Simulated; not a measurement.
# I2Ag4As6, RPBE: a self-consistent calculation at fixed positions

Program: an electronic-structure code (development build), plane waves with its own PAW datasets. The cell is a known structure type with other elements put in, then strained and with its atoms displaced. It was generated, and needn't be a real material.

## Input

Lengths are in Å, energies in eV and positions fractional. Keys for the starting density, mixing and convergence are left out.

```yaml
crystal:
  lattice:
    - [4.118033, 4.774637, -0.024443]
    - [4.152029, -4.804529, 0.078536]
    - [1.390582, 0.078677, -7.750529]
  atoms:
    - { symbol: I, position: [0.620941, 0.868809, 0.96456] }
    - { symbol: I, position: [0.868443, 0.598184, 0.437063] }
    - { symbol: Ag, position: [0.190928, 0.869784, 0.994361] }
    - { symbol: Ag, position: [0.841207, 0.156824, 0.499031] }
    - { symbol: Ag, position: [0.663219, 0.362905, 0.9085] }
    - { symbol: Ag, position: [0.378049, 0.635067, 0.398045] }
    - { symbol: As, position: [0.186861, 0.067097, 0.655443] }
    - { symbol: As, position: [0.057357, 0.164688, 0.17556] }
    - { symbol: As, position: [0.048665, 0.461385, 0.961306] }
    - { symbol: As, position: [0.41881, 0.04769, 0.460526] }
    - { symbol: As, position: [0.426425, 0.297351, 0.252718] }
    - { symbol: As, position: [0.328754, 0.419726, 0.752064] }
kpoints:
  mp_grid: { grid: [3, 3, 3], shift: [0.0, 0.5, 0.0] }
magnetization:
  spin_polarized: false
scf:
  occupations: { method: fermi_dirac }
  lower_state_search: "off"
hamiltonian:
  pseudopotentials: { kind: paw }
  xc: rpbe
basis:
  ecutwfc: 420
```

## Result

- Free energy: -74606.9214 eV per cell, -6217.2434 eV per atom (its zero depends on the PAW datasets)
- Energy extrapolated to zero smearing: -74606.7885 eV per cell
- Valence electrons: 200
- k-points at the start of the run: 14
- Spin: not polarised

Electrons near each atom are the smooth valence density's integral over a sphere (radii in Å: I 1.40, Ag 1.40, As 1.40). The spheres may overlap, only waves up to 11 Å⁻¹ are summed, and the values aren't ionic charges.

| Atom | Electrons |
|---|---|
| I 1 | 15.07 |
| I 2 | 15.06 |
| Ag 3 | 18.04 |
| Ag 4 | 17.98 |
| Ag 5 | 17.99 |
| Ag 6 | 17.95 |
| As 7 | 14.45 |
| As 8 | 14.00 |
| As 9 | 14.21 |
| As 10 | 14.79 |
| As 11 | 14.23 |
| As 12 | 14.05 |

Long-wave Fourier components of the smooth valence density, as its integral over the cell times exp(-iG·r), in electrons:

| h k l | d, Å | Re | Im |
|---|---|---|---|
| 0 0 1 | 7.758 | -0.08 | -3.94 |
| 0 1 0 | 6.240 | -0.14 | -26.0 |
| 1 0 0 | 6.174 | -5.94 | -23.1 |
| 1 0 1 | 5.207 | 5.09 | -0.19 |
| 0 1 1 | 5.165 | -3.36 | 4.49 |
| 1 -1 0 | 4.789 | -1.70 | -4.50 |
| 0 1 -1 | 4.607 | -8.51 | 8.45 |
| 1 0 -1 | 4.526 | 7.33 | -2.48 |
| 1 -1 1 | 4.115 | -0.33 | -6.67 |
| 1 1 0 | 4.075 | 10.2 | -14.2 |
| 1 -1 -1 | 4.036 | -9.25 | -3.91 |
| 1 1 1 | 3.890 | -2.09 | 0.42 |
| 0 0 2 | 3.879 | 45.3 | 34.2 |
| 1 0 2 | 3.519 | -5.31 | 0.63 |

This state isn't known to be the ground state.
